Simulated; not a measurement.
# Au4P6, PBE: a self-consistent calculation at fixed positions

Program: an electronic-structure code (development build), plane waves with its own PAW datasets. The cell matches entry 2105391 of the Crystallography Open Database, at 0.985 times its volume per atom.

## Input

Lengths are in Å, energies in eV and positions fractional. Keys for the starting density, mixing and convergence are left out.

```yaml
crystal:
  lattice:
    - [5.832823, 0.0, 0.0]
    - [2.916412, -7.182341, 0.0]
    - [1.46698, 0.0, -4.412472]
  atoms:
    - { symbol: Au, position: [0.1086, 0.7828, 0.0] }
    - { symbol: Au, position: [0.8914, 0.2172, 0.0] }
    - { symbol: Au, position: [0.5, 0.5, 0.5] }
    - { symbol: Au, position: [0.0, 0.5, 0.5] }
    - { symbol: P, position: [0.6848, 0.0, 0.526] }
    - { symbol: P, position: [0.3152, 0.0, 0.474] }
    - { symbol: P, position: [0.5526, 0.2422, 0.8188] }
    - { symbol: P, position: [0.2052, 0.2422, 0.1812] }
    - { symbol: P, position: [0.4474, 0.7578, 0.1812] }
    - { symbol: P, position: [0.7948, 0.7578, 0.8188] }
kpoints:
  mp_grid: { grid: [4, 3, 4], shift: [0.0, 0.0, 0.5] }
magnetization:
  spin_polarized: false
scf:
  occupations: { method: methfessel_paxton, width: 0.0498 }
  lower_state_search: "off"
hamiltonian:
  pseudopotentials: { kind: paw }
  xc: pbe
basis:
  ecutwfc: 420
```

## Result

- Free energy: -57132.6260 eV per cell, -5713.2626 eV per atom (its zero depends on the PAW datasets)
- Energy extrapolated to zero smearing: -57132.6260 eV per cell
- Valence electrons: 106
- k-points at the start of the run: 24
- Spin: not polarised

Electrons near each atom are the smooth valence density's integral over a sphere (radii in Å: Au 1.40, P 1.39). The spheres may overlap, only waves up to 11 Å⁻¹ are summed, and the values aren't ionic charges.

| Atom | Electrons |
|---|---|
| Au 1 | 18.00 |
| Au 2 | 18.00 |
| Au 3 | 18.00 |
| Au 4 | 18.00 |
| P 5 | 4.79 |
| P 6 | 4.79 |
| P 7 | 5.08 |
| P 8 | 5.08 |
| P 9 | 5.08 |
| P 10 | 5.08 |

Long-wave Fourier components of the smooth valence density, as its integral over the cell times exp(-iG·r), in electrons:

| h k l | d, Å | Re | Im |
|---|---|---|---|
| 0 1 0 | 7.182 | -18.5 | 0.00 |
| 1 0 0 | 5.165 | 17.4 | 0.00 |
| 1 1 0 | 5.165 | 17.4 | 0.00 |
| 0 0 1 | 4.412 | -0.88 | 0.00 |
| 1 0 1 | 3.984 | 15.6 | 0.00 |
| 1 1 1 | 3.984 | 15.6 | 0.00 |
| 0 1 1 | 3.760 | 28.5 | 0.00 |
| 0 1 -1 | 3.760 | 28.5 | 0.00 |
| 1 2 0 | 3.621 | -11.4 | 0.00 |
| 1 -1 0 | 3.621 | -11.4 | 0.00 |
| 0 2 0 | 3.591 | -2.40 | 0.00 |
| 1 2 1 | 3.134 | -5.30 | 0.00 |
| 1 -1 1 | 3.134 | -5.30 | 0.00 |
| 1 0 -1 | 2.953 | 22.7 | 0.00 |

This state isn't known to be the ground state.
